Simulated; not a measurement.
# PtK2Cl6, a composed functional: a self-consistent calculation at fixed positions

Program: an electronic-structure code (development build), plane waves with its own PAW datasets. The cell is strained, with displaced atoms. It was generated, and needn't be a real material. It carries a charge of -1 e.

## Input

Lengths are in Å, energies in eV and positions fractional. Keys for the starting density, mixing and convergence are left out.

```yaml
crystal:
  lattice:
    - [0.029568, 4.887075, 4.886146]
    - [4.918389, 0.004051, 4.911662]
    - [4.96577, 4.959973, -0.04333]
  atoms:
    - { symbol: Pt, position: [0.993728, 0.007117, 0.996181] }
    - { symbol: K, position: [0.246054, 0.248462, 0.254349] }
    - { symbol: K, position: [0.753598, 0.752963, 0.754468] }
    - { symbol: Cl, position: [0.756088, 0.248055, 0.234908] }
    - { symbol: Cl, position: [0.239845, 0.75656, 0.236933] }
    - { symbol: Cl, position: [0.238608, 0.765081, 0.771814] }
    - { symbol: Cl, position: [0.786769, 0.239423, 0.751475] }
    - { symbol: Cl, position: [0.244078, 0.232359, 0.760241] }
    - { symbol: Cl, position: [0.766321, 0.762444, 0.237285] }
kpoints:
  mp_grid: { grid: [2, 2, 2], shift: [0, 0, 0] }
magnetization:
  spin_polarized: false
scf:
  occupations: { method: fermi_dirac, width: 0.0374 }
hamiltonian:
  pseudopotentials: { kind: paw }
  xc:
    exchange: pbe
    correlation: pbe
    exx: { coeff: 0.29, omega: 0.279 }
total_charge: -1
basis:
  ecutwfc: 420
```

## Result

The hybrid ran on the mesh above. Its free energy and density were then corrected to a 3×3×3 mesh, by adding the change that a PBE run showed between the two meshes.

- Free energy: -22090.4192 eV per cell, -2454.4910 eV per atom (its zero depends on the PAW datasets)
- Valence electrons: 79
- k-points at the start of the run: 8
- Spin: not polarised

Electrons near each atom are the smooth valence density's integral over a sphere (radii in Å: Pt 1.40, K 1.40, Cl 1.28). The spheres may overlap, only waves up to 11 Å⁻¹ are summed, and the values aren't ionic charges.

| Atom | Electrons |
|---|---|
| Pt 1 | 17.34 |
| K 2 | 7.80 |
| K 3 | 7.80 |
| Cl 4 | 6.30 |
| Cl 5 | 6.28 |
| Cl 6 | 6.33 |
| Cl 7 | 6.37 |
| Cl 8 | 6.31 |
| Cl 9 | 6.32 |

Long-wave Fourier components of the smooth valence density, as the integral over the cell of the density times exp(-iG·r), in electrons:

| h k l | d, Å | Re | Im |
|---|---|---|---|
| 0 0 1 | 5.748 | 18.1 | 0.34 |
| 1 1 1 | 5.681 | 18.8 | 0.14 |
| 0 1 0 | 5.675 | 17.8 | -0.67 |
| 1 0 0 | 5.635 | 18.7 | 0.42 |
| 0 1 1 | 4.927 | 12.0 | 1.62 |
| 1 0 1 | 4.921 | 12.1 | 1.48 |
| 1 1 0 | 4.920 | 11.9 | -0.90 |
| 1 1 2 | 3.509 | 15.3 | 0.38 |
| 0 1 -1 | 3.504 | 15.0 | -0.61 |
| 1 0 -1 | 3.487 | 15.0 | -0.44 |
| 1 2 1 | 3.475 | 15.1 | -0.24 |
| 2 1 1 | 3.455 | 15.3 | 1.43 |
| 1 -1 0 | 3.455 | 15.0 | 0.99 |
| 1 0 2 | 2.993 | 10.6 | 0.93 |

This state isn't known to be the ground state.
